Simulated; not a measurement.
# UNaO4, r2SCAN: a self-consistent calculation at fixed positions

Program: an electronic-structure code (development build), plane waves with its own PAW datasets. The cell matches entry 9001846 of the Crystallography Open Database, at 1.000 times its volume per atom.

## Input

Lengths are in Å, energies in eV and positions fractional. Keys for the starting density, mixing and convergence are left out.

```yaml
crystal:
  lattice:
    - [1.977, 1.14142, 5.88667]
    - [-1.977, 1.14142, 5.88667]
    - [0.0, -2.28284, 5.88667]
  atoms:
    - { symbol: U, position: [0.0, 0.0, 0.0] }
    - { symbol: Na, position: [0.5, 0.5, 0.5] }
    - { symbol: O, position: [0.1069, 0.1069, 0.1069] }
    - { symbol: O, position: [0.8931, 0.8931, 0.8931] }
    - { symbol: O, position: [0.3488, 0.3488, 0.3488] }
    - { symbol: O, position: [0.6512, 0.6512, 0.6512] }
kpoints:
  mp_grid: { grid: [5, 5, 5], shift: [0.5, 0.5, 0.5] }
magnetization:
  spin_polarized: false
scf:
  occupations: { method: fermi_dirac }
  lower_state_search: "off"
hamiltonian:
  pseudopotentials: { kind: paw }
  xc: r2scan
basis:
  ecutwfc: 500
```

## Result

- Free energy: -17867.1492 eV per cell, -2977.8582 eV per atom (its zero depends on the PAW datasets)
- Energy extrapolated to zero smearing: -17867.0858 eV per cell
- Valence electrons: 47
- k-points at the start of the run: 19
- Spin: not polarised

Electrons near each atom are the smooth valence density's integral over a sphere (radii in Å: U 1.40, Na 1.40, O 0.95). The spheres may overlap, only waves up to 11 Å⁻¹ are summed, and the values aren't ionic charges.

| Atom | Electrons |
|---|---|
| U 1 | 11.64 |
| Na 2 | 8.26 |
| O 3 | 5.75 |
| O 4 | 5.75 |
| O 5 | 5.66 |
| O 6 | 5.66 |

Long-wave Fourier components of the smooth valence density, as the integral over the cell of the density times exp(-iG·r), in electrons:

| h k l | d, Å | Re | Im |
|---|---|---|---|
| 1 1 1 | 5.887 | 8.30 | 0.00 |
| 0 0 1 | 3.362 | 1.35 | 0.00 |
| 0 1 0 | 3.362 | 1.35 | 0.00 |
| 1 0 0 | 3.362 | 1.35 | 0.00 |
| 1 1 0 | 3.193 | 11.8 | 0.00 |
| 0 1 1 | 3.193 | 11.8 | 0.00 |
| 1 0 1 | 3.193 | 11.8 | 0.00 |
| 2 2 2 | 2.943 | 13.4 | 0.00 |
| 1 1 2 | 2.706 | -3.27 | 0.00 |
| 1 2 1 | 2.706 | -3.27 | 0.00 |
| 2 1 1 | 2.706 | -3.27 | 0.00 |
| 2 2 1 | 2.458 | -10.3 | 0.00 |
| 1 2 2 | 2.458 | -10.3 | 0.00 |
| 2 1 2 | 2.458 | -10.3 | 0.00 |

This state isn't known to be the ground state.
